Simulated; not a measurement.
# SrF6Cr, PBE: a self-consistent calculation at fixed positions

Program: an electronic-structure code (development build), plane waves with its own PAW datasets. The cell is strained, with displaced atoms. It was generated, and needn't be a real material.

## Input

Lengths are in Å, energies in eV and positions fractional. Keys for the starting density, mixing and convergence are left out.

```yaml
crystal:
  lattice:
    - [3.629609, 2.096203, 2.336884]
    - [-3.629485, 2.095453, 2.337363]
    - [-0.000587, -4.193187, 2.338497]
  atoms:
    - { symbol: Sr, position: [0.499318, 0.492356, 0.520462] }
    - { symbol: F, position: [0.29017, 0.879163, 0.279744] }
    - { symbol: F, position: [0.232947, 0.234981, 0.87817] }
    - { symbol: F, position: [0.874783, 0.283905, 0.267526] }
    - { symbol: F, position: [0.713244, 0.14182, 0.745983] }
    - { symbol: F, position: [0.127494, 0.722868, 0.75825] }
    - { symbol: F, position: [0.724796, 0.741434, 0.127047] }
    - { symbol: Cr, position: [0.041655, 0.969187, 0.012399] }
kpoints:
  mp_grid: { grid: [4, 4, 4], shift: [0.0, 0.0, 0.0] }
magnetization:
  spin_polarized: false
scf:
  occupations: { method: fermi_dirac }
  lower_state_search: "off"
hamiltonian:
  pseudopotentials: { kind: paw }
  xc: pbe
basis:
  ecutwfc: 420
```

## Result

- Free energy: -11777.0133 eV per cell, -1472.1267 eV per atom (its zero depends on the PAW datasets)
- Energy extrapolated to zero smearing: -11776.8402 eV per cell
- Valence electrons: 66
- k-points at the start of the run: 36
- Spin: not polarised

Electrons near each atom are the smooth valence density's integral over a sphere (radii in Å: Sr 1.40, F 0.96, Cr 1.40). The spheres may overlap, only waves up to 11 Å⁻¹ are summed, and the values aren't ionic charges.

| Atom | Electrons |
|---|---|
| Sr 1 | 7.95 |
| F 2 | 6.72 |
| F 3 | 6.73 |
| F 4 | 6.65 |
| F 5 | 6.67 |
| F 6 | 6.75 |
| F 7 | 6.67 |
| Cr 8 | 15.10 |

Long-wave Fourier components of the smooth valence density, as its integral over the cell times exp(-iG·r), in electrons:

| h k l | d, Å | Re | Im |
|---|---|---|---|
| 0 0 1 | 4.683 | 11.8 | -0.05 |
| 0 1 0 | 4.681 | 10.8 | 1.18 |
| 1 0 0 | 4.681 | 9.70 | -2.75 |
| 1 0 -1 | 3.631 | 10.0 | -2.09 |
| 0 1 -1 | 3.630 | 9.21 | 3.49 |
| 1 -1 0 | 3.630 | 6.05 | -4.63 |
| 0 1 1 | 3.063 | 18.3 | 1.30 |
| 1 0 1 | 3.062 | 18.2 | -2.60 |
| 1 1 0 | 3.062 | 15.5 | -3.31 |
| 1 -1 -1 | 2.869 | 11.5 | -2.84 |
| 1 1 -1 | 2.869 | 14.0 | -1.96 |
| 1 -1 1 | 2.869 | 13.2 | -3.84 |
| 0 0 2 | 2.341 | -7.25 | 0.94 |
| 0 2 0 | 2.340 | -8.12 | 2.28 |

This state isn't known to be the ground state.
